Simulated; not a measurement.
# Bi2Au2Sr2, PBE with spin-orbit coupling: a self-consistent calculation at fixed positions

Program: an electronic-structure code (development build), plane waves with its own PAW datasets. The cell is a known structure type with other elements put in, at an estimated volume. It was generated, and needn't be a real material.

## Input

Lengths are in Å, energies in eV and positions fractional. Keys for the starting density, mixing and convergence are left out.

```yaml
crystal:
  lattice:
    - [2.421621, 4.19437, 0.0]
    - [-2.421621, 4.19437, 0.0]
    - [0.0, 0.0, 9.16013]
  atoms:
    - { symbol: Bi, position: [0.3333, 0.3334, 0.75] }
    - { symbol: Bi, position: [0.6666, 0.6667, 0.25] }
    - { symbol: Au, position: [0.0, 0.0, 0.0] }
    - { symbol: Au, position: [0.0, 0.0, 0.5] }
    - { symbol: Sr, position: [0.3333, 0.3334, 0.25] }
    - { symbol: Sr, position: [0.6666, 0.6667, 0.75] }
kpoints:
  mp_grid: { grid: [4, 4, 2], shift: [0.0, 0.0, 0.0] }
magnetization:
  noncollinear: true
  spin_orbit: true
scf:
  occupations: { method: fermi_dirac, width: 0.0239 }
hamiltonian:
  pseudopotentials: { kind: paw_fr }
  xc: pbe
basis:
  ecutwfc: 420
```

## Result

- Free energy: -58338.4306 eV per cell, -9723.0718 eV per atom (its zero depends on the PAW datasets)
- Energy extrapolated to zero smearing: -58338.4274 eV per cell
- Valence electrons: 88
- k-points at the start of the run: 14
- Spin: spinor wavefunctions, with every site's spin moment under 0.01 μB

Electrons near each atom are the smooth valence density's integral over a sphere (radii in Å: Bi 1.40, Au 1.40, Sr 1.40). The spheres may overlap, only waves up to 11 Å⁻¹ are summed, and the values aren't ionic charges.

| Atom | Electrons |
|---|---|
| Bi 1 | 13.07 |
| Bi 2 | 13.07 |
| Au 3 | 17.65 |
| Au 4 | 17.65 |
| Sr 5 | 8.24 |
| Sr 6 | 8.24 |

Long-wave Fourier components of the smooth valence density, as its integral over the cell times exp(-iG·r), in electrons:

| h k l | d, Å | Re | Im |
|---|---|---|---|
| 0 0 2 | 4.580 | -5.30 | 0.00 |
| 0 1 0 | 4.194 | 12.6 | 0.01 |
| 1 0 0 | 4.194 | 12.6 | -0.01 |
| 1 1 0 | 4.194 | 12.6 | 0.00 |
| 0 1 1 | 3.814 | 6.97 | 0.00 |
| 0 1 -1 | 3.814 | -6.97 | 0.00 |
| 1 0 1 | 3.814 | 6.97 | 0.00 |
| 1 0 -1 | 3.814 | -6.97 | 0.00 |
| 1 1 1 | 3.814 | -6.97 | 0.00 |
| 1 1 -1 | 3.814 | 6.97 | 0.00 |
| 0 1 2 | 3.093 | 37.0 | 0.00 |
| 0 1 -2 | 3.093 | 37.0 | 0.00 |
| 1 0 2 | 3.093 | 37.0 | 0.00 |
| 1 0 -2 | 3.093 | 37.0 | 0.00 |

This state isn't known to be the ground state.
